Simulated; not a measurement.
# Bi4S4Br4, a composed functional: a self-consistent calculation at fixed positions

Program: an electronic-structure code (development build), plane waves with its own PAW datasets. The cell is a slab in vacuum. It was generated, and needn't be a real material.

## Input

Lengths are in Å, energies in eV and positions fractional. Keys for the starting density, mixing and convergence are left out.

```yaml
crystal:
  lattice:
    - [9.074988, 0.0, 0.0]
    - [0.022802, -9.784212, 0.0]
    - [0.0, 0.0, 16.189217]
  atoms:
    - { symbol: Bi, position: [0.903803, 0.139295, 0.053666] }
    - { symbol: Bi, position: [0.218416, 0.866631, 0.094217] }
    - { symbol: Bi, position: [0.538097, 0.370706, 0.162794] }
    - { symbol: Bi, position: [0.832605, 0.660791, 0.217271] }
    - { symbol: S, position: [0.382995, 0.045946, 0.190538] }
    - { symbol: S, position: [0.938608, 0.952408, 0.181192] }
    - { symbol: S, position: [0.77498, 0.46582, 0.084913] }
    - { symbol: S, position: [0.354948, 0.553605, 0.060969] }
    - { symbol: Br, position: [0.648659, 0.825235, 0.114742] }
    - { symbol: Br, position: [0.478504, 0.176528, 0.018457] }
    - { symbol: Br, position: [0.052423, 0.671336, 0.016116] }
    - { symbol: Br, position: [0.093242, 0.298453, 0.128865] }
kpoints:
  mp_grid: { grid: [2, 2, 1], shift: [0.5, 0.0, 0.0] }
magnetization:
  spin_polarized: false
scf:
  occupations: { method: fermi_dirac, width: 0.017 }
  lower_state_search: "off"
hamiltonian:
  pseudopotentials: { kind: paw }
  xc: { exchange: r2scan, correlation: pbe }
basis:
  ecutwfc: 500
```

## Result

- Free energy: -64425.0801 eV per cell, -5368.7567 eV per atom (its zero depends on the PAW datasets)
- Energy extrapolated to zero smearing: -64425.0730 eV per cell
- Valence electrons: 112
- k-points at the start of the run: 2
- Spin: not polarised

Electrons near each atom are the smooth valence density's integral over a sphere (radii in Å: Bi 1.40, S 1.32, Br 1.40). The spheres may overlap, only waves up to 11 Å⁻¹ are summed, and the values aren't ionic charges.

| Atom | Electrons |
|---|---|
| Bi 1 | 12.54 |
| Bi 2 | 12.48 |
| Bi 3 | 12.50 |
| Bi 4 | 12.50 |
| S 5 | 5.00 |
| S 6 | 5.07 |
| S 7 | 5.08 |
| S 8 | 4.92 |
| Br 9 | 5.98 |
| Br 10 | 5.97 |
| Br 11 | 6.06 |
| Br 12 | 6.05 |

Long-wave Fourier components of the smooth valence density, as its integral over the cell times exp(-iG·r), in electrons:

| h k l | d, Å | Re | Im |
|---|---|---|---|
| 0 0 1 | 16.189 | 74.9 | -66.3 |
| 0 1 0 | 9.784 | 2.11 | 1.56 |
| 1 0 0 | 9.075 | 6.93 | 7.36 |
| 0 1 1 | 8.374 | 8.65 | -2.14 |
| 0 1 -1 | 8.374 | 0.18 | -4.44 |
| 0 0 2 | 8.095 | 8.91 | -69.5 |
| 1 0 1 | 7.916 | 15.0 | -2.68 |
| 1 0 -1 | 7.916 | -3.37 | 0.69 |
| 1 1 0 | 6.661 | 10.2 | 1.23 |
| 1 -1 0 | 6.646 | 6.22 | -22.2 |
| 0 1 2 | 6.237 | 5.34 | -10.4 |
| 0 1 -2 | 6.237 | 8.04 | -5.06 |
| 1 1 1 | 6.160 | 13.0 | 0.92 |
| 1 1 -1 | 6.160 | 17.8 | 1.36 |

This state isn't known to be the ground state.
